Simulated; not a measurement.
# Mn2Ti2O6, r2SCAN: a self-consistent calculation at fixed positions

Program: an electronic-structure code (development build), plane waves with its own PAW datasets. The cell matches entry 9005866 of the Crystallography Open Database, at 0.987 times its volume per atom.

## Input

Lengths are in Å, energies in eV and positions fractional. Keys for the starting density, mixing and convergence are left out.

```yaml
crystal:
  lattice:
    - [2.59082838, 1.4958114, 4.54618952]
    - [-2.59082838, 1.4958114, 4.54618952]
    - [0.0, -2.99163276, 4.54618952]
  atoms:
    - { symbol: Mn, position: [0.27616, 0.27616, 0.27616] }
    - { symbol: Mn, position: [0.77616, 0.77616, 0.77616] }
    - { symbol: Ti, position: [0.0, 0.0, 0.0] }
    - { symbol: Ti, position: [0.5, 0.5, 0.5] }
    - { symbol: O, position: [0.1235, 0.346, 0.7207] }
    - { symbol: O, position: [0.7207, 0.1235, 0.346] }
    - { symbol: O, position: [0.346, 0.7207, 0.1235] }
    - { symbol: O, position: [0.2207, 0.846, 0.6235] }
    - { symbol: O, position: [0.846, 0.6235, 0.2207] }
    - { symbol: O, position: [0.6235, 0.2207, 0.846] }
kpoints:
  mp_grid: { grid: [4, 4, 4], shift: [0.5, 0.5, 0.5] }
magnetization:
  spin_polarized: false
scf:
  occupations: { method: fermi_dirac }
  lower_state_search: "off"
hamiltonian:
  pseudopotentials: { kind: paw }
  xc: r2scan
basis:
  ecutwfc: 500
```

## Result

- Free energy: -16233.7072 eV per cell, -1623.3707 eV per atom (its zero depends on the PAW datasets)
- Energy extrapolated to zero smearing: -16233.5161 eV per cell
- Valence electrons: 90
- k-points at the start of the run: 10
- Spin: not polarised

Electrons near each atom are the smooth valence density's integral over a sphere (radii in Å: Mn 1.40, Ti 1.40, O 0.95). The spheres may overlap, only waves up to 11 Å⁻¹ are summed, and the values aren't ionic charges.

| Atom | Electrons |
|---|---|
| Mn 1 | 14.29 |
| Mn 2 | 14.29 |
| Ti 3 | 12.03 |
| Ti 4 | 12.03 |
| O 5 | 5.76 |
| O 6 | 5.76 |
| O 7 | 5.76 |
| O 8 | 5.76 |
| O 9 | 5.76 |
| O 10 | 5.76 |

Long-wave Fourier components of the smooth valence density, as its integral over the cell times exp(-iG·r), in electrons:

| h k l | d, Å | Re | Im |
|---|---|---|---|
| 1 0 1 | 3.749 | -0.37 | 9.77 |
| 0 1 1 | 3.749 | -0.37 | 9.77 |
| 1 1 0 | 3.749 | -0.37 | 9.77 |
| 1 1 2 | 2.715 | 24.2 | -13.3 |
| 2 1 1 | 2.715 | 24.2 | -13.3 |
| 1 2 1 | 2.715 | 24.2 | -13.3 |
| 0 1 -1 | 2.591 | 20.5 | 0.00 |
| 1 0 -1 | 2.591 | 20.5 | 0.00 |
| 1 -1 0 | 2.591 | 20.5 | 0.00 |
| 2 2 2 | 2.273 | -13.9 | -0.45 |
| 0 1 2 | 2.251 | 14.8 | 5.85 |
| 1 0 2 | 2.251 | -14.8 | -5.85 |
| 2 0 1 | 2.251 | 14.8 | 5.85 |
| 2 1 0 | 2.251 | -14.8 | -5.85 |

This state isn't known to be the ground state.
